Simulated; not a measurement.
# FeC2N2S, HSE06: a self-consistent calculation at fixed positions

Program: an electronic-structure code (development build), plane waves with its own PAW datasets. The cell is a crystal's, with a point defect. It was generated, and needn't be a real material.

## Input

Lengths are in Å, energies in eV and positions fractional. Keys for the starting density, mixing and convergence are left out.

```yaml
crystal:
  lattice:
    - [0.036314, 3.824129, -0.008901]
    - [5.442533, -1.860486, 0.005615]
    - [1.642912, 0.029699, -6.223467]
  atoms:
    - { symbol: Fe, position: [0.008514, 0.001796, 0.998708], spin: 4.0 }
    - { symbol: C, position: [0.756021, 0.516637, 0.781522] }
    - { symbol: C, position: [0.23678, 0.477924, 0.225807] }
    - { symbol: "N", position: [0.85132, 0.718144, 0.816716] }
    - { symbol: "N", position: [0.144433, 0.284996, 0.178718] }
    - { symbol: S, position: [0.621915, 0.219969, 0.736001] }
kpoints:
  mp_grid: { grid: [5, 4, 3], shift: [0, 0, 0] }
magnetization:
  spin_polarized: true
scf:
  occupations: { method: cold, width: 0.1651 }
hamiltonian:
  pseudopotentials: { kind: paw }
  xc: hse06
basis:
  ecutwfc: 420
```

## Result

- Free energy: -6648.6228 eV per cell, -1108.1038 eV per atom (its zero depends on the PAW datasets)
- Energy extrapolated to zero smearing: -6648.6228 eV per cell
- Valence electrons: 40
- k-points at the start of the run: 31
- Spin: collinear
- Total spin moment of the cell: about 4.0 μB

Electrons near each atom are the smooth valence density's integral over a sphere (radii in Å: Fe 1.40, C 1.06, N 1.02, S 1.32). The spheres may overlap, only waves up to 11 Å⁻¹ are summed, and the values aren't ionic charges. The spin moments are the program's own, from other spheres that don't overlap.

| Atom | Electrons | Spin moment, μB |
|---|---|---|
| Fe 1 | 14.82 | 3.48 |
| C 2 | 4.67 | 0.01 |
| C 3 | 4.44 | 0.01 |
| N 4 | 5.31 | 0.01 |
| N 5 | 5.35 | 0.00 |
| S 6 | 5.53 | 0.03 |

Long-wave Fourier components of the smooth valence density, as its integral over the cell times exp(-iG·r), in electrons:

| h k l | d, Å | Re | Im |
|---|---|---|---|
| 0 0 1 | 6.224 | 18.9 | 4.88 |
| 0 1 0 | 5.279 | 6.29 | -4.84 |
| 0 1 1 | 4.654 | 7.31 | 1.26 |
| 1 0 0 | 3.615 | 14.8 | 1.52 |
| 0 1 -1 | 3.599 | 14.7 | -1.06 |
| 1 -1 0 | 3.576 | 14.8 | -2.10 |
| 1 0 1 | 3.258 | 1.79 | -2.78 |
| 1 -1 -1 | 3.216 | 2.57 | 1.63 |
| 0 0 2 | 3.112 | 0.03 | -0.03 |
| 0 1 2 | 3.041 | 10.3 | 2.38 |
| 1 0 -1 | 3.009 | 24.2 | 1.08 |
| 1 -1 1 | 2.996 | 23.8 | -2.03 |
| 0 2 1 | 2.689 | 13.0 | -2.25 |
| 0 2 0 | 2.640 | 6.54 | -1.12 |

This state isn't known to be the ground state. A hybrid can settle in a wrong state on a partly filled d or f shell, so these values are doubtful.
